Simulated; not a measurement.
# Sr2Ce2Se3, r2SCAN: a self-consistent calculation at fixed positions

Program: an electronic-structure code (development build), plane waves with its own PAW datasets. The cell is a crystal's, with a point defect. It was generated, and needn't be a real material.

## Input

Lengths are in Å, energies in eV and positions fractional. Keys for the starting density, mixing and convergence are left out.

```yaml
crystal:
  lattice:
    - [6.279876, 3.638472, 0.015467]
    - [-2.112939, 3.672502, -0.026891]
    - [-2.064138, 1.195193, 7.740484]
  atoms:
    - { symbol: Sr, position: [0.236776, 0.232606, 0.474188] }
    - { symbol: Sr, position: [0.728164, 0.759678, 0.48891] }
    - { symbol: Ce, position: [0.007352, 0.982139, 0.01522] }
    - { symbol: Ce, position: [0.505368, 0.514519, 0.990624] }
    - { symbol: Se, position: [0.147018, 0.601413, 0.810637] }
    - { symbol: Se, position: [0.619438, 0.091019, 0.819459] }
    - { symbol: Se, position: [0.873488, 0.402102, 0.198645] }
kpoints:
  mp_grid: { grid: [3, 5, 3], shift: [0.5, 0.0, 0.5] }
magnetization:
  spin_polarized: false
scf:
  occupations: { method: fermi_dirac }
  lower_state_search: standard
hamiltonian:
  pseudopotentials: { kind: paw }
  xc: r2scan
total_charge: 1
basis:
  ecutwfc: 500
```

## Result

- Free energy: -36743.2060 eV per cell, -5249.0294 eV per atom (its zero depends on the PAW datasets)
- Energy extrapolated to zero smearing: -36742.9085 eV per cell
- Valence electrons: 91
- k-points at the start of the run: 23
- Spin: not polarised

Electrons near each atom are the smooth valence density's integral over a sphere (radii in Å: Sr 1.40, Ce 1.40, Se 1.40). The spheres may overlap, only waves up to 11 Å⁻¹ are summed, and the values aren't ionic charges.

| Atom | Electrons |
|---|---|
| Sr 1 | 7.91 |
| Sr 2 | 7.90 |
| Ce 3 | 9.27 |
| Ce 4 | 9.34 |
| Se 5 | 15.14 |
| Se 6 | 15.20 |
| Se 7 | 15.19 |

Long-wave Fourier components of the smooth valence density, as its integral over the cell times exp(-iG·r), in electrons:

| h k l | d, Å | Re | Im |
|---|---|---|---|
| 0 0 1 | 7.756 | 20.0 | 10.9 |
| 1 0 0 | 7.176 | 7.99 | 8.65 |
| 1 0 -1 | 5.711 | -8.25 | 15.3 |
| 1 0 1 | 4.913 | 12.5 | -8.80 |
| 0 1 0 | 4.100 | -9.02 | -5.25 |
| 0 1 1 | 4.074 | -12.0 | 7.77 |
| 0 0 2 | 3.878 | -3.33 | 13.2 |
| 1 0 -2 | 3.648 | -13.4 | 3.79 |
| 1 1 0 | 3.624 | -4.24 | 10.1 |
| 1 -1 -1 | 3.603 | -5.12 | 11.7 |
| 2 0 0 | 3.588 | -1.68 | -14.9 |
| 1 -1 0 | 3.499 | -13.2 | 3.72 |
| 1 1 1 | 3.486 | -13.1 | 6.76 |
| 2 0 -1 | 3.460 | -12.0 | -3.01 |

This state isn't known to be the ground state.
